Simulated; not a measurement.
# Tl6Pt6, r2SCAN: a self-consistent calculation at fixed positions

Program: an electronic-structure code (development build), plane waves with its own PAW datasets. The cell is disordered. It was generated, and needn't be a real material.

## Input

Lengths are in Å, energies in eV and positions fractional. Keys for the starting density, mixing and convergence are left out.

```yaml
crystal:
  lattice:
    - [6.23221, -1.067644, -0.228462]
    - [-0.219771, 6.975245, 0.43796]
    - [1.126753, -0.172034, 6.617261]
  atoms:
    - { symbol: Tl, position: [0.732698, 0.008985, 0.277802] }
    - { symbol: Tl, position: [0.626034, 0.367324, 0.424084] }
    - { symbol: Tl, position: [0.375951, 0.66075, 0.352132] }
    - { symbol: Tl, position: [0.042144, 0.317155, 0.570615] }
    - { symbol: Tl, position: [0.830435, 0.379945, 0.005109] }
    - { symbol: Tl, position: [0.490651, 0.782523, 0.736565] }
    - { symbol: Pt, position: [0.924512, 0.704128, 0.708085] }
    - { symbol: Pt, position: [0.278337, 0.412551, 0.039168] }
    - { symbol: Pt, position: [0.295797, 0.039818, 0.225832] }
    - { symbol: Pt, position: [0.037725, 0.050021, 0.912096] }
    - { symbol: Pt, position: [0.493279, 0.176146, 0.805104] }
    - { symbol: Pt, position: [0.956506, 0.698115, 0.278781] }
kpoints:
  mp_grid: { grid: [3, 3, 3], shift: [0.5, 0.0, 0.5] }
magnetization:
  spin_polarized: false
scf:
  occupations: { method: methfessel_paxton, width: 0.1422 }
  lower_state_search: "off"
hamiltonian:
  pseudopotentials: { kind: paw }
  xc: r2scan
basis:
  ecutwfc: 500
```

## Result

- Free energy: -143968.0121 eV per cell, -11997.3343 eV per atom (its zero depends on the PAW datasets)
- Energy extrapolated to zero smearing: -143968.0124 eV per cell
- Valence electrons: 186
- k-points at the start of the run: 14
- Spin: not polarised

Electrons near each atom are the smooth valence density's integral over a sphere (radii in Å: Tl 1.40, Pt 1.40). The spheres may overlap, only waves up to 11 Å⁻¹ are summed, and the values aren't ionic charges.

| Atom | Electrons |
|---|---|
| Tl 1 | 11.35 |
| Tl 2 | 11.39 |
| Tl 3 | 11.40 |
| Tl 4 | 11.26 |
| Tl 5 | 11.35 |
| Tl 6 | 11.24 |
| Pt 7 | 16.77 |
| Pt 8 | 16.82 |
| Pt 9 | 16.79 |
| Pt 10 | 16.81 |
| Pt 11 | 16.84 |
| Pt 12 | 16.83 |

Long-wave Fourier components of the smooth valence density, as its integral over the cell times exp(-iG·r), in electrons:

| h k l | d, Å | Re | Im |
|---|---|---|---|
| 0 1 0 | 6.837 | 1.92 | -7.45 |
| 0 0 1 | 6.642 | 11.8 | -5.99 |
| 1 0 0 | 6.133 | 9.96 | -6.71 |
| 1 -1 0 | 5.125 | 1.91 | -19.6 |
| 0 1 1 | 4.913 | 15.9 | -19.3 |
| 1 0 1 | 4.867 | -2.75 | -13.4 |
| 0 1 -1 | 4.628 | 3.39 | -21.1 |
| 1 0 -1 | 4.215 | 13.2 | -14.8 |
| 1 -1 1 | 4.213 | 11.5 | 4.11 |
| 1 1 0 | 4.157 | -11.6 | 9.64 |
| 1 -1 -1 | 3.918 | 13.4 | -3.59 |
| 1 1 1 | 3.756 | 4.19 | -5.91 |
| 0 2 0 | 3.418 | -9.35 | -9.25 |
| 1 1 -1 | 3.329 | -3.42 | 8.09 |

This state isn't known to be the ground state.
